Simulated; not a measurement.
# Si3F12, r2SCAN: a self-consistent calculation at fixed positions

Program: an electronic-structure code (development build), plane waves with its own PAW datasets. The cell is a slab in vacuum. It was generated, and needn't be a real material.

## Input

Lengths are in Å, energies in eV and positions fractional. Keys for the starting density, mixing and convergence are left out.

```yaml
crystal:
  lattice:
    - [4.774407, 0.0, 0.0]
    - [-1.596252, -4.497738, 0.0]
    - [0.0, 0.0, 27.36544344]
  atoms:
    - { symbol: Si, position: [0.759246, 0.717879, 0.35446079] }
    - { symbol: Si, position: [0.241128, 0.249757, 0.49800637] }
    - { symbol: Si, position: [0.71496, 0.726912, 0.63693249] }
    - { symbol: F, position: [0.882534, 0.91887, 0.40536739] }
    - { symbol: F, position: [0.421969, 0.410417, 0.54328298] }
    - { symbol: F, position: [0.900508, 0.906552, 0.68938928] }
    - { symbol: F, position: [0.946746, 0.917853, 0.31061072] }
    - { symbol: F, position: [0.403575, 0.384022, 0.44669441] }
    - { symbol: F, position: [0.923269, 0.919889, 0.59197116] }
    - { symbol: F, position: [0.405085, 0.735253, 0.3579911] }
    - { symbol: F, position: [0.883833, 0.229138, 0.49826269] }
    - { symbol: F, position: [0.388421, 0.739159, 0.64475634] }
    - { symbol: F, position: [0.747998, 0.412721, 0.35878626] }
    - { symbol: F, position: [0.260786, 0.889357, 0.50237606] }
    - { symbol: F, position: [0.743182, 0.383275, 0.64252072] }
kpoints:
  mp_grid: { grid: [4, 4, 1], shift: [0.5, 0.5, 0.0] }
magnetization:
  spin_polarized: false
scf:
  occupations: { method: fermi_dirac, width: 0.0223 }
  lower_state_search: "off"
hamiltonian:
  pseudopotentials: { kind: paw }
  xc: r2scan
efield:
  axis: 3
  dipole_correction: true
  amplitude: 0.015
basis:
  ecutwfc: 500
```

## Result

- Free energy: -11646.7687 eV per cell, -776.4512 eV per atom (its zero depends on the PAW datasets)
- Energy extrapolated to zero smearing: -11646.7687 eV per cell
- Valence electrons: 96
- k-points at the start of the run: 8
- Spin: not polarised

Electrons near each atom are the smooth valence density's integral over a sphere (radii in Å: Si 1.40, F 0.96). The spheres may overlap, only waves up to 11 Å⁻¹ are summed, and the values aren't ionic charges.

| Atom | Electrons |
|---|---|
| Si 1 | 7.85 |
| Si 2 | 6.76 |
| Si 3 | 6.33 |
| F 4 | 6.77 |
| F 5 | 6.83 |
| F 6 | 6.72 |
| F 7 | 6.80 |
| F 8 | 6.79 |
| F 9 | 6.77 |
| F 10 | 6.75 |
| F 11 | 6.75 |
| F 12 | 6.79 |
| F 13 | 6.90 |
| F 14 | 6.73 |
| F 15 | 6.74 |

Long-wave Fourier components of the smooth valence density, as its integral over the cell times exp(-iG·r), in electrons:

| h k l | d, Å | Re | Im |
|---|---|---|---|
| 0 0 1 | 27.365 | -70.4 | -0.52 |
| 0 0 2 | 13.683 | 16.6 | 0.89 |
| 0 0 3 | 9.122 | 20.0 | -0.95 |
| 0 0 4 | 6.841 | -17.1 | 0.53 |
| 0 0 5 | 5.473 | -8.38 | 0.39 |
| 0 0 6 | 4.561 | 25.6 | -1.56 |
| 1 0 0 | 4.499 | 4.40 | 11.0 |
| 0 1 0 | 4.498 | 5.96 | 9.85 |
| 1 0 1 | 4.440 | -0.72 | -3.78 |
| 1 0 -1 | 4.440 | 0.36 | -3.01 |
| 0 1 1 | 4.438 | -2.22 | -1.13 |
| 0 1 -1 | 4.438 | -1.93 | -2.31 |
| 1 0 2 | 4.274 | -6.24 | -12.2 |
| 1 0 -2 | 4.274 | -5.92 | -11.6 |

This state isn't known to be the ground state.
